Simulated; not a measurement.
# O3SrHf, a composed functional with spin-orbit coupling: a self-consistent calculation at fixed positions

Program: an electronic-structure code (development build), plane waves with its own PAW datasets. The cell is strained, with displaced atoms. It was generated, and needn't be a real material.

## Input

Lengths are in Å, energies in eV and positions fractional. Keys for the starting density, mixing and convergence are left out.

```yaml
crystal:
  lattice:
    - [4.16146, -0.112543, -0.090134]
    - [-0.112543, 4.059078, 0.157324]
    - [-0.090134, 0.157324, 4.144663]
  atoms:
    - { symbol: O, position: [0.490331, 0.96941, 0.986165] }
    - { symbol: O, position: [0.051021, 0.534405, 0.949363] }
    - { symbol: O, position: [0.026604, 0.978834, 0.550849] }
    - { symbol: Sr, position: [0.504446, 0.502927, 0.50469] }
    - { symbol: Hf, position: [0.027981, 0.020675, 0.029733] }
kpoints:
  mp_grid: { grid: [3, 3, 3], shift: [0, 0, 0] }
magnetization:
  noncollinear: true
  spin_orbit: true
scf:
  occupations: { method: fermi_dirac }
hamiltonian:
  pseudopotentials: { kind: paw_fr }
  xc:
    exchange: hjs_pbesol
    correlation: pbesol
    exx: { coeff: 0.196, omega: 0.219 }
basis:
  ecutwfc: 420
```

## Result

The hybrid ran on the mesh above. Its free energy and density were then corrected to a 4×5×4 mesh, by adding the change that a PBEsol run showed between the two meshes.

- Free energy: -20828.4429 eV per cell, -4165.6886 eV per atom (its zero depends on the PAW datasets)
- Valence electrons: 54
- k-points at the start of the run: 14
- Spin: spinor wavefunctions, with every site's spin moment under 0.01 μB

Electrons near each atom are the smooth valence density's integral over a sphere (radii in Å: O 0.95, Sr 1.40, Hf 1.40). The spheres may overlap, only waves up to 11 Å⁻¹ are summed, and the values aren't ionic charges.

| Atom | Electrons |
|---|---|
| O 1 | 5.76 |
| O 2 | 5.77 |
| O 3 | 5.75 |
| Sr 4 | 7.98 |
| Hf 5 | 24.54 |

Long-wave Fourier components of the smooth valence density, as the integral over the cell of the density times exp(-iG·r), in electrons:

| h k l | d, Å | Re | Im |
|---|---|---|---|
| 1 0 0 | 4.154 | 18.8 | -6.31 |
| 0 0 1 | 4.133 | 19.1 | 0.20 |
| 0 1 0 | 4.046 | 19.1 | 0.32 |
| 0 1 1 | 3.006 | 16.4 | -4.02 |
| 1 0 -1 | 2.991 | 16.5 | -3.09 |
| 1 -1 0 | 2.977 | 17.1 | -1.07 |
| 1 0 1 | 2.873 | 16.2 | -4.84 |
| 1 1 0 | 2.825 | 16.5 | -4.25 |
| 0 1 -1 | 2.789 | 17.3 | 1.77 |
| 1 -1 -1 | 2.518 | -0.09 | 4.48 |
| 1 1 1 | 2.360 | -1.19 | -5.75 |
| 1 -1 1 | 2.325 | 0.46 | -1.66 |
| 1 1 -1 | 2.306 | 1.46 | -0.49 |
| 2 0 0 | 2.077 | 23.3 | -7.09 |

This state isn't known to be the ground state.
